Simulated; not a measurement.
# CH4, r2SCAN: a self-consistent calculation at fixed positions

Program: an electronic-structure code (development build), plane waves with its own PAW datasets. The system is an isolated atom, molecule or cluster in a periodic box.

## Input

Lengths are in Å, energies in eV and positions fractional. Keys for the starting density, mixing and convergence are left out.

```yaml
crystal:
  lattice:
    - [12.99759, 0.0, 0.0]
    - [0.0, 13.065908, 0.0]
    - [0.0, 0.0, 12.615914]
  atoms:
    - { symbol: C, position: [0.506913436, 0.507442478, 0.5042155] }
    - { symbol: H, position: [0.504117003, 0.56990313, 0.554562088] }
    - { symbol: H, position: [0.50859053, 0.43009687, 0.54119705] }
    - { symbol: H, position: [0.432357554, 0.526831595, 0.460269855] }
    - { symbol: H, position: [0.567642446, 0.51659966, 0.445437912] }
kpoints:
  mp_grid: { grid: [1, 1, 1], shift: [0.0, 0.0, 0.0] }
magnetization:
  spin_polarized: false
scf:
  occupations: { method: fermi_dirac }
  lower_state_search: "off"
hamiltonian:
  pseudopotentials: { kind: paw }
  xc: r2scan
basis:
  ecutwfc: 500
```

## Result

- Free energy: -316.4235 eV per cell, -63.2847 eV per atom (its zero depends on the PAW datasets)
- Energy extrapolated to zero smearing: -316.4235 eV per cell
- Valence electrons: 8
- k-points at the start of the run: 1
- Spin: not polarised

Electrons near each atom are the smooth valence density's integral over a sphere (radii in Å: C 1.06, H 0.66). The spheres may overlap, only waves up to 11 Å⁻¹ are summed, and the values aren't ionic charges.

| Atom | Electrons |
|---|---|
| C 1 | 4.59 |
| H 2 | 0.95 |
| H 3 | 0.84 |
| H 4 | 0.81 |
| H 5 | 0.88 |

Long-wave Fourier components of the smooth valence density, as its integral over the cell times exp(-iG·r), in electrons:

| h k l | d, Å | Re | Im |
|---|---|---|---|
| 0 1 0 | 13.066 | -7.60 | 0.44 |
| 1 0 0 | 12.998 | -7.62 | 0.25 |
| 0 0 1 | 12.616 | -7.61 | 0.11 |
| 1 1 0 | 9.215 | 7.26 | -0.64 |
| 1 -1 0 | 9.215 | 7.22 | 0.17 |
| 0 1 1 | 9.076 | 7.26 | -0.47 |
| 0 1 -1 | 9.076 | 7.21 | -0.34 |
| 1 0 1 | 9.053 | 7.25 | -0.38 |
| 1 0 -1 | 9.053 | 7.24 | -0.08 |
| 1 1 1 | 7.441 | -6.93 | 0.70 |
| 1 1 -1 | 7.441 | -6.88 | 0.49 |
| 1 -1 1 | 7.441 | -6.86 | -0.05 |
| 1 -1 -1 | 7.441 | -6.89 | -0.27 |
| 0 2 0 | 6.533 | 6.53 | -0.81 |

This state isn't known to be the ground state.
